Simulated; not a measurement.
# Na4Hg4, revPBE: a self-consistent calculation at fixed positions

Program: an electronic-structure code (development build), plane waves with its own PAW datasets. The cell is strained, with displaced atoms. It was generated, and needn't be a real material.

## Input

Lengths are in Å, energies in eV and positions fractional. Keys for the starting density, mixing and convergence are left out.

```yaml
crystal:
  lattice:
    - [3.811872, 5.504819, 0.095338]
    - [3.860227, -5.537041, -0.028088]
    - [-0.048731, -0.059597, -5.033992]
  atoms:
    - { symbol: Na, position: [0.390678, 0.594578, 0.779693] }
    - { symbol: Na, position: [0.63711, 0.372015, 0.27132] }
    - { symbol: Hg, position: [0.295157, 0.146518, 0.737124] }
    - { symbol: Hg, position: [0.684936, 0.876426, 0.246858] }
    - { symbol: Hg, position: [0.136496, 0.32165, 0.205353] }
    - { symbol: Hg, position: [0.881426, 0.681124, 0.726013] }
    - { symbol: Na, position: [0.852155, 0.143908, 0.796276] }
    - { symbol: Na, position: [0.176512, 0.780623, 0.282055] }
kpoints:
  mp_grid: { grid: [3, 3, 4], shift: [0.0, 0.0, 0.5] }
magnetization:
  spin_polarized: false
scf:
  occupations: { method: cold, width: 0.0111 }
  lower_state_search: "off"
hamiltonian:
  pseudopotentials: { kind: paw }
  xc: revpbe
basis:
  ecutwfc: 420
```

## Result

- Free energy: -61250.3153 eV per cell, -7656.2894 eV per atom (its zero depends on the PAW datasets)
- Energy extrapolated to zero smearing: -61250.3153 eV per cell
- Valence electrons: 116
- k-points at the start of the run: 18
- Spin: not polarised

Electrons near each atom are the smooth valence density's integral over a sphere (radii in Å: Na 1.40, Hg 1.40). The spheres may overlap, only waves up to 11 Å⁻¹ are summed, and the values aren't ionic charges.

| Atom | Electrons |
|---|---|
| Na 1 | 8.30 |
| Na 2 | 8.24 |
| Hg 3 | 18.55 |
| Hg 4 | 18.54 |
| Hg 5 | 18.58 |
| Hg 6 | 18.54 |
| Na 7 | 8.34 |
| Na 8 | 8.27 |

Long-wave Fourier components of the smooth valence density, as its integral over the cell times exp(-iG·r), in electrons:

| h k l | d, Å | Re | Im |
|---|---|---|---|
| 0 1 0 | 6.326 | 2.45 | -1.29 |
| 1 0 0 | 6.273 | 9.58 | -1.90 |
| 1 -1 0 | 5.520 | 21.7 | 4.21 |
| 0 0 1 | 5.032 | 2.20 | 0.17 |
| 1 0 -1 | 3.981 | -3.77 | -5.32 |
| 0 1 -1 | 3.942 | -0.08 | -6.67 |
| 0 1 1 | 3.934 | -1.55 | -5.82 |
| 1 0 1 | 3.872 | 6.64 | 1.57 |
| 1 1 0 | 3.835 | -27.0 | 4.46 |
| 1 -1 -1 | 3.762 | -25.9 | 3.38 |
| 1 -1 1 | 3.677 | 28.2 | 20.8 |
| 1 -2 0 | 3.329 | -5.19 | 11.5 |
| 2 -1 0 | 3.306 | -5.85 | -4.58 |
| 0 2 0 | 3.163 | -25.3 | -2.78 |

This state isn't known to be the ground state.
